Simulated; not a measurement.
# CoFe, PBE: a self-consistent calculation at fixed positions

Program: an electronic-structure code (development build), plane waves with its own PAW datasets. The cell is a known structure type with other elements put in, at an estimated volume. It was generated, and needn't be a real material.

## Input

Lengths are in Å, energies in eV and positions fractional. Keys for the starting density, mixing and convergence are left out.

```yaml
crystal:
  lattice:
    - [2.46490027, 0.0, 0.0]
    - [0.0, 2.46490027, 0.0]
    - [0.0, 0.0, 3.48589539]
  atoms:
    - { symbol: Co, position: [0.0, 0.0, 0.0], spin: 1.72, spin_axis: [0.0, 0.0, 1.0] }
    - { symbol: Fe, position: [0.5, 0.5, 0.5], spin: 2.29, spin_axis: [1.0, 0.0, 0.0] }
kpoints:
  mp_grid: { grid: [7, 7, 5], shift: [0.0, 0.0, 0.5] }
magnetization:
  noncollinear: true
  spin_orbit: false
scf:
  occupations: { method: cold, width: 0.0529 }
hamiltonian:
  pseudopotentials: { kind: paw }
  xc: pbe
basis:
  ecutwfc: 420
```

## Result

The moments were held by a constraint that the input above leaves out: spin_locking {"lock_directions": true}.

- Free energy: -9606.4108 eV per cell, -4803.2054 eV per atom (its zero depends on the PAW datasets)
- Energy extrapolated to zero smearing: -9606.4108 eV per cell
- Valence electrons: 33
- k-points at the start of the run: 30
- Spin: spinor wavefunctions
- Total spin moment of the cell: about (2.0, 0.0, 0.0) μB

Electrons near each atom are the smooth valence density's integral over a sphere (radii in Å: Co 1.39, Fe 1.40). The spheres may overlap, only waves up to 11 Å⁻¹ are summed, and the values aren't ionic charges. The spin moments are the program's own, under a smooth weight round each atom that overlaps its neighbours', so an atom can show some of a neighbour's spin and they needn't add up to the total.

| Atom | Electrons | Spin moment (x, y, z), μB |
|---|---|---|
| Co 1 | 17.26 | 0.05, 0.00, 0.00 |
| Fe 2 | 16.26 | 1.97, 0.00, 0.00 |

Long-wave Fourier components of the smooth valence density, as its integral over the cell times exp(-iG·r), in electrons:

| h k l | d, Å | Re | Im |
|---|---|---|---|
| 0 0 1 | 3.486 | 1.15 | 0.00 |
| 0 1 0 | 2.465 | 1.19 | 0.00 |
| 1 0 0 | 2.465 | 1.19 | 0.00 |
| 0 1 1 | 2.013 | 17.9 | 0.00 |
| 0 1 -1 | 2.013 | 17.9 | 0.00 |
| 1 0 1 | 2.013 | 17.9 | 0.00 |
| 1 0 -1 | 2.013 | 17.9 | 0.00 |
| 1 1 0 | 1.743 | 15.5 | 0.00 |
| 1 -1 0 | 1.743 | 15.5 | 0.00 |
| 0 0 2 | 1.743 | 15.6 | 0.00 |
| 1 1 1 | 1.559 | 1.16 | 0.00 |
| 1 1 -1 | 1.559 | 1.16 | 0.00 |
| 1 -1 1 | 1.559 | 1.16 | 0.00 |
| 1 -1 -1 | 1.559 | 1.16 | 0.00 |
